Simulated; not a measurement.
# Se8Lu4Cd2, PBE: a self-consistent calculation at fixed positions

Program: an electronic-structure code (development build), plane waves with its own PAW datasets. The cell is a known structure type with other elements put in, then strained and with its atoms displaced. It was generated, and needn't be a real material.

## Input

Lengths are in Å, energies in eV and positions fractional. Keys for the starting density, mixing and convergence are left out.

```yaml
crystal:
  lattice:
    - [0.061243, 5.680565, 5.614012]
    - [5.632682, -0.031452, 5.706707]
    - [5.610911, 5.751488, -0.009681]
  atoms:
    - { symbol: Se, position: [0.392974, 0.347356, 0.35691] }
    - { symbol: Se, position: [0.418655, 0.876183, 0.863681] }
    - { symbol: Se, position: [0.399586, 0.384521, 0.863791] }
    - { symbol: Se, position: [0.875229, 0.380267, 0.856596] }
    - { symbol: Se, position: [0.865459, 0.385353, 0.358522] }
    - { symbol: Se, position: [0.870281, 0.872981, 0.878681] }
    - { symbol: Se, position: [0.417725, 0.840003, 0.350276] }
    - { symbol: Se, position: [0.860349, 0.889136, 0.376783] }
    - { symbol: Lu, position: [0.642999, 0.6185, 0.615884] }
    - { symbol: Lu, position: [0.156358, 0.596586, 0.607824] }
    - { symbol: Lu, position: [0.641347, 0.59521, 0.129395] }
    - { symbol: Lu, position: [0.631782, 0.123282, 0.622657] }
    - { symbol: Cd, position: [0.014597, 0.000575, 0.974608] }
    - { symbol: Cd, position: [0.260783, 0.255527, 0.243439] }
kpoints:
  mp_grid: { grid: [3, 3, 3], shift: [0.5, 0.0, 0.5] }
magnetization:
  spin_polarized: false
scf:
  occupations: { method: fermi_dirac }
  lower_state_search: "off"
hamiltonian:
  pseudopotentials: { kind: paw }
  xc: pbe
basis:
  ecutwfc: 420
```

## Result

- Free energy: -119209.4239 eV per cell, -8514.9588 eV per atom (its zero depends on the PAW datasets)
- Energy extrapolated to zero smearing: -119209.4231 eV per cell
- Valence electrons: 268
- k-points at the start of the run: 14
- Spin: not polarised

Electrons near each atom are the smooth valence density's integral over a sphere (radii in Å: Se 1.40, Lu 1.40, Cd 1.40). The spheres may overlap, only waves up to 11 Å⁻¹ are summed, and the values aren't ionic charges.

| Atom | Electrons |
|---|---|
| Se 1 | 15.37 |
| Se 2 | 15.21 |
| Se 3 | 15.21 |
| Se 4 | 15.23 |
| Se 5 | 15.24 |
| Se 6 | 15.15 |
| Se 7 | 15.17 |
| Se 8 | 15.15 |
| Lu 9 | 22.89 |
| Lu 10 | 22.72 |
| Lu 11 | 22.96 |
| Lu 12 | 22.89 |
| Cd 13 | 18.88 |
| Cd 14 | 19.02 |

Long-wave Fourier components of the smooth valence density, as its integral over the cell times exp(-iG·r), in electrons:

| h k l | d, Å | Re | Im |
|---|---|---|---|
| 0 1 0 | 6.593 | -21.5 | 8.22 |
| 0 0 1 | 6.559 | -15.0 | 12.1 |
| 1 1 1 | 6.546 | -11.0 | -15.1 |
| 1 0 0 | 6.451 | -23.5 | 24.4 |
| 1 0 1 | 5.731 | 2.23 | 1.78 |
| 1 1 0 | 5.664 | -2.30 | 0.42 |
| 0 1 1 | 5.591 | 3.87 | 3.83 |
| 0 1 -1 | 4.065 | 31.5 | -5.06 |
| 1 1 2 | 4.016 | 29.9 | 9.79 |
| 1 2 1 | 4.009 | 30.6 | -6.66 |
| 2 1 1 | 3.993 | 32.1 | -1.07 |
| 1 -1 0 | 3.988 | 32.7 | 2.81 |
| 1 0 -1 | 3.950 | 30.7 | -5.16 |
| 1 0 2 | 3.463 | 38.4 | 36.6 |

This state isn't known to be the ground state.
